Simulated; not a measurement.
# Zn11F24, r2SCAN: a self-consistent calculation at fixed positions

Program: an electronic-structure code (development build), plane waves with its own PAW datasets. The cell is a crystal's, with a point defect. It was generated, and needn't be a real material.

## Input

Lengths are in Å, energies in eV and positions fractional. Keys for the starting density, mixing and convergence are left out.

```yaml
crystal:
  lattice:
    - [4.67145553, 4.67145553, 0.0]
    - [-4.67145553, 4.67145553, 0.0]
    - [0.0, 0.0, 9.24948195]
  atoms:
    - { symbol: Zn, position: [0.0, 0.0, 0.333333333] }
    - { symbol: Zn, position: [0.0, 0.0, 0.666666667] }
    - { symbol: Zn, position: [0.5, 0.5, 0.0] }
    - { symbol: Zn, position: [0.5, 0.5, 0.333333333] }
    - { symbol: Zn, position: [0.5, 0.5, 0.666666667] }
    - { symbol: Zn, position: [0.5, 0.0, 0.166666667] }
    - { symbol: Zn, position: [0.5, 0.0, 0.5] }
    - { symbol: Zn, position: [0.5, 0.0, 0.833333333] }
    - { symbol: Zn, position: [0.0, 0.5, 0.166666667] }
    - { symbol: Zn, position: [0.0, 0.5, 0.5] }
    - { symbol: Zn, position: [0.0, 0.5, 0.833333333] }
    - { symbol: F, position: [0.320550251, 0.0, 0.0], spin: 0.1667 }
    - { symbol: F, position: [0.304, 0.0, 0.333333333] }
    - { symbol: F, position: [0.304, 0.0, 0.666666667] }
    - { symbol: F, position: [0.804, 0.5, 0.0] }
    - { symbol: F, position: [0.804, 0.5, 0.333333333] }
    - { symbol: F, position: [0.804, 0.5, 0.666666667] }
    - { symbol: F, position: [0.679449749, 0.0, 0.0], spin: 0.1667 }
    - { symbol: F, position: [0.696, 0.0, 0.333333333] }
    - { symbol: F, position: [0.696, 0.0, 0.666666667] }
    - { symbol: F, position: [0.196, 0.5, 0.0] }
    - { symbol: F, position: [0.196, 0.5, 0.333333333] }
    - { symbol: F, position: [0.196, 0.5, 0.666666667] }
    - { symbol: F, position: [0.5, 0.696, 0.166666667] }
    - { symbol: F, position: [0.5, 0.696, 0.5] }
    - { symbol: F, position: [0.5, 0.696, 0.833333333] }
    - { symbol: F, position: [0.0, 0.206644672, 0.175718259], spin: 0.1667 }
    - { symbol: F, position: [0.0, 0.196, 0.5] }
    - { symbol: F, position: [0.0, 0.206644672, 0.824281741], spin: 0.1667 }
    - { symbol: F, position: [0.5, 0.304, 0.166666667] }
    - { symbol: F, position: [0.5, 0.304, 0.5] }
    - { symbol: F, position: [0.5, 0.304, 0.833333333] }
    - { symbol: F, position: [0.0, 0.793355328, 0.175718259], spin: 0.1667 }
    - { symbol: F, position: [0.0, 0.804, 0.5] }
    - { symbol: F, position: [0.0, 0.793355328, 0.824281741], spin: 0.1667 }
kpoints:
  mp_grid: { grid: [3, 3, 2], shift: [0.0, 0.0, 0.0] }
magnetization:
  spin_polarized: true
scf:
  occupations: { method: fermi_dirac }
hamiltonian:
  pseudopotentials: { kind: paw }
  xc: r2scan
basis:
  ecutwfc: 500
total_charge: -1
```

## Result

- Free energy: -56028.3141 eV per cell, -1600.8090 eV per atom (its zero depends on the PAW datasets)
- Energy extrapolated to zero smearing: -56028.1938 eV per cell
- Valence electrons: 301
- k-points at the start of the run: 8
- Spin: collinear

Electrons near each atom are the smooth valence density's integral over a sphere (radii in Å: Zn 1.40, F 0.96). The spheres may overlap, only waves up to 11 Å⁻¹ are summed, and the values aren't ionic charges. The spin moments are the program's own, from other spheres that don't overlap.

| Atom | Electrons | Spin moment, μB |
|---|---|---|
| Zn 1 | 11.67 | 0.01 |
| Zn 2 | 11.67 | 0.01 |
| Zn 3 | 11.65 | 0.00 |
| Zn 4 | 11.67 | 0.00 |
| Zn 5 | 11.67 | 0.00 |
| Zn 6 | 11.81 | 0.04 |
| Zn 7 | 11.68 | 0.00 |
| Zn 8 | 11.81 | 0.04 |
| Zn 9 | 11.80 | 0.03 |
| Zn 10 | 11.66 | 0.00 |
| Zn 11 | 11.80 | 0.03 |
| F 12 | 6.71 | 0.13 |
| F 13 | 6.78 | 0.01 |
| F 14 | 6.78 | 0.01 |
| F 15 | 6.77 | 0.01 |
| F 16 | 6.78 | 0.00 |
| F 17 | 6.78 | 0.00 |
| F 18 | 6.71 | 0.13 |
| F 19 | 6.78 | 0.01 |
| F 20 | 6.78 | 0.01 |
| F 21 | 6.77 | 0.01 |
| F 22 | 6.78 | 0.00 |
| F 23 | 6.78 | 0.00 |
| F 24 | 6.78 | 0.00 |
| F 25 | 6.78 | 0.00 |
| F 26 | 6.78 | 0.00 |
| F 27 | 6.72 | 0.03 |
| F 28 | 6.78 | 0.00 |
| F 29 | 6.72 | 0.03 |
| F 30 | 6.78 | 0.00 |
| F 31 | 6.78 | 0.00 |
| F 32 | 6.78 | 0.00 |
| F 33 | 6.72 | 0.03 |
| F 34 | 6.78 | 0.00 |
| F 35 | 6.72 | 0.03 |

Long-wave Fourier components of the smooth valence density, as its integral over the cell times exp(-iG·r), in electrons:

| h k l | d, Å | Re | Im |
|---|---|---|---|
| 0 0 1 | 9.249 | -12.4 | 0.00 |
| 0 1 0 | 6.606 | -12.3 | 0.00 |
| 1 0 0 | 6.606 | -11.8 | 0.00 |
| 0 1 1 | 5.376 | -11.3 | 0.00 |
| 0 1 -1 | 5.376 | -11.3 | 0.00 |
| 1 0 1 | 5.376 | -12.7 | 0.00 |
| 1 0 -1 | 5.376 | -12.7 | 0.00 |
| 1 1 0 | 4.671 | -12.7 | 0.00 |
| 1 -1 0 | 4.671 | -12.7 | 0.00 |
| 0 0 2 | 4.625 | -12.3 | 0.00 |
| 1 1 1 | 4.170 | -11.8 | 0.00 |
| 1 1 -1 | 4.170 | -11.8 | 0.00 |
| 1 -1 1 | 4.170 | -11.8 | 0.00 |
| 1 -1 -1 | 4.170 | -11.8 | 0.00 |

This state isn't known to be the ground state.
